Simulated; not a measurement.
# KH, a composed functional: a self-consistent calculation at fixed positions

Program: an electronic-structure code (development build), plane waves with its own PAW datasets. The cell matches entry 9008653 of the Crystallography Open Database, at 0.987 times its volume per atom.

## Input

Lengths are in Å, energies in eV and positions fractional. Keys for the starting density, mixing and convergence are left out.

```yaml
crystal:
  lattice:
    - [0.0, 2.837107, 2.837107]
    - [2.837107, 0.0, 2.837107]
    - [2.837107, 2.837107, 0.0]
  atoms:
    - { symbol: K, position: [0.0, 0.0, 0.0] }
    - { symbol: H, position: [0.5, 0.5, 0.5] }
kpoints:
  mp_grid: { grid: [6, 6, 6], shift: [0.0, 0.0, 0.0] }
magnetization:
  spin_polarized: false
scf:
  occupations: { method: fermi_dirac }
  lower_state_search: "off"
hamiltonian:
  pseudopotentials: { kind: paw }
  xc: { exchange: rpw86, correlation: pbe }
basis:
  ecutwfc: 420
```

## Result

- Free energy: -1572.2245 eV per cell, -786.1123 eV per atom (its zero depends on the PAW datasets)
- Energy extrapolated to zero smearing: -1572.2245 eV per cell
- Valence electrons: 10
- k-points at the start of the run: 16
- Spin: not polarised

Electrons near each atom are the smooth valence density's integral over a sphere (radii in Å: K 1.40, H 0.66). The spheres may overlap, only waves up to 11 Å⁻¹ are summed, and the values aren't ionic charges.

| Atom | Electrons |
|---|---|
| K 1 | 7.83 |
| H 2 | 0.62 |

Long-wave Fourier components of the smooth valence density, as its integral over the cell times exp(-iG·r), in electrons:

| h k l | d, Å | Re | Im |
|---|---|---|---|
| 0 1 0 | 3.276 | 4.53 | 0.00 |
| 1 0 0 | 3.276 | 4.53 | 0.00 |
| 1 1 1 | 3.276 | 4.53 | 0.00 |
| 0 0 1 | 3.276 | 4.53 | 0.00 |
| 0 1 1 | 2.837 | 5.62 | 0.00 |
| 1 0 1 | 2.837 | 5.62 | 0.00 |
| 1 1 0 | 2.837 | 5.62 | 0.00 |
| 1 1 2 | 2.006 | 3.41 | 0.00 |
| 1 2 1 | 2.006 | 3.41 | 0.00 |
| 1 -1 0 | 2.006 | 3.41 | 0.00 |
| 2 1 1 | 2.006 | 3.41 | 0.00 |
| 0 1 -1 | 2.006 | 3.41 | 0.00 |
| 1 0 -1 | 2.006 | 3.41 | 0.00 |
| 0 1 2 | 1.711 | 1.76 | 0.00 |

This state isn't known to be the ground state.
